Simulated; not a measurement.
# Mg2Gd2, PBE: a self-consistent calculation at fixed positions

Program: an electronic-structure code (development build), plane waves with its own PAW datasets. The cell matches entry 1522527 of the Crystallography Open Database, at 1.030 times its volume per atom.

## Input

Lengths are in Å, energies in eV and positions fractional. Keys for the starting density, mixing and convergence are left out.

```yaml
crystal:
  lattice:
    - [3.86183431, 0.0, 3.86183431]
    - [0.0, 3.86183431, 0.0]
    - [3.86183431, 0.0, -3.86183431]
  atoms:
    - { symbol: Mg, position: [0.0, 0.5, 0.5] }
    - { symbol: Mg, position: [0.5, 0.5, 0.0] }
    - { symbol: Gd, position: [0.0, 0.0, 0.0] }
    - { symbol: Gd, position: [0.5, 0.0, 0.5] }
kpoints:
  mp_grid: { grid: [4, 5, 4], shift: [0.0, 0.5, 0.0] }
magnetization:
  spin_polarized: true
scf:
  occupations: { method: fermi_dirac }
hamiltonian:
  pseudopotentials: { kind: paw }
  xc: pbe
basis:
  ecutwfc: 420
```

## Result

- Free energy: -22512.5400 eV per cell, -5628.1350 eV per atom (its zero depends on the PAW datasets)
- Energy extrapolated to zero smearing: -22512.4512 eV per cell
- Valence electrons: 56
- k-points at the start of the run: 18
- Spin: collinear
- Total spin moment of the cell: about 15.1 μB

Electrons near each atom are the smooth valence density's integral over a sphere (radii in Å: Mg 1.40, Gd 1.40). The spheres may overlap, only waves up to 11 Å⁻¹ are summed, and the values aren't ionic charges. The spin moments are the program's own, from other spheres that don't overlap.

| Atom | Electrons | Spin moment, μB |
|---|---|---|
| Mg 1 | 8.94 | 0.04 |
| Mg 2 | 8.94 | 0.04 |
| Gd 3 | 15.65 | 7.16 |
| Gd 4 | 15.65 | 7.16 |

Long-wave Fourier components of the smooth valence density, as its integral over the cell times exp(-iG·r), in electrons:

| h k l | d, Å | Re | Im |
|---|---|---|---|
| 0 1 0 | 3.862 | 9.15 | 0.00 |
| 1 0 1 | 3.862 | 9.15 | 0.00 |
| 1 0 -1 | 3.862 | 9.15 | 0.00 |
| 0 0 2 | 2.731 | 32.5 | 0.00 |
| 1 1 1 | 2.731 | 32.6 | 0.00 |
| 1 1 -1 | 2.731 | 32.6 | 0.00 |
| 1 -1 1 | 2.731 | 32.6 | 0.00 |
| 1 -1 -1 | 2.731 | 32.6 | 0.00 |
| 2 0 0 | 2.731 | 32.5 | 0.00 |
| 0 1 2 | 2.230 | 3.19 | 0.00 |
| 0 1 -2 | 2.230 | 3.19 | 0.00 |
| 2 1 0 | 2.230 | 3.19 | 0.00 |
| 2 -1 0 | 2.230 | 3.19 | 0.00 |
| 0 2 0 | 1.931 | 23.8 | 0.00 |

This state isn't known to be the ground state.
